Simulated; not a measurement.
# Y2S2, PBE: a self-consistent calculation at fixed positions

Program: an electronic-structure code (development build), plane waves with its own PAW datasets. The cell is a known structure type with other elements put in, at an estimated volume. It was generated, and needn't be a real material.

## Input

Lengths are in Å, energies in eV and positions fractional. Keys for the starting density, mixing and convergence are left out.

```yaml
crystal:
  lattice:
    - [3.880876, 0.0, 0.0]
    - [0.0, 3.880876, 0.0]
    - [0.0, 0.0, 6.898121]
  atoms:
    - { symbol: "Y", position: [0.0, 0.5, 0.19] }
    - { symbol: "Y", position: [0.5, 0.0, 0.81] }
    - { symbol: S, position: [0.0, 0.5, 0.69] }
    - { symbol: S, position: [0.5, 0.0, 0.31] }
kpoints:
  mp_grid: { grid: [5, 5, 3], shift: [0.0, 0.0, 0.5] }
magnetization:
  spin_polarized: false
scf:
  occupations: { method: methfessel_paxton, width: 0.0256 }
  lower_state_search: "off"
hamiltonian:
  pseudopotentials: { kind: paw }
  xc: pbe
basis:
  ecutwfc: 420
```

## Result

- Free energy: -9507.9361 eV per cell, -2376.9840 eV per atom (its zero depends on the PAW datasets)
- Energy extrapolated to zero smearing: -9507.9361 eV per cell
- Valence electrons: 34
- k-points at the start of the run: 12
- Spin: not polarised

Electrons near each atom are the smooth valence density's integral over a sphere (radii in Å: Y 1.40, S 1.32). The spheres may overlap, only waves up to 11 Å⁻¹ are summed, and the values aren't ionic charges.

| Atom | Electrons |
|---|---|
| Y 1 | 8.78 |
| Y 2 | 8.78 |
| S 3 | 5.28 |
| S 4 | 5.28 |

Long-wave Fourier components of the smooth valence density, as the integral over the cell of the density times exp(-iG·r), in electrons:

| h k l | d, Å | Re | Im |
|---|---|---|---|
| 0 0 1 | 6.898 | 3.00 | 0.00 |
| 0 0 2 | 3.449 | -13.6 | 0.00 |
| 0 1 1 | 3.382 | 0.00 | 5.02 |
| 0 1 -1 | 3.382 | 0.00 | -5.02 |
| 1 0 1 | 3.382 | 0.00 | -5.02 |
| 1 0 -1 | 3.382 | 0.00 | 5.02 |
| 1 1 0 | 2.744 | -13.6 | 0.00 |
| 1 -1 0 | 2.744 | -13.6 | 0.00 |
| 0 1 2 | 2.578 | 0.00 | 8.59 |
| 0 1 -2 | 2.578 | 0.00 | -8.59 |
| 1 0 2 | 2.578 | 0.00 | -8.59 |
| 1 0 -2 | 2.578 | 0.00 | 8.59 |
| 1 1 1 | 2.550 | -1.77 | 0.00 |
| 1 1 -1 | 2.550 | -1.77 | 0.00 |

This state isn't known to be the ground state.
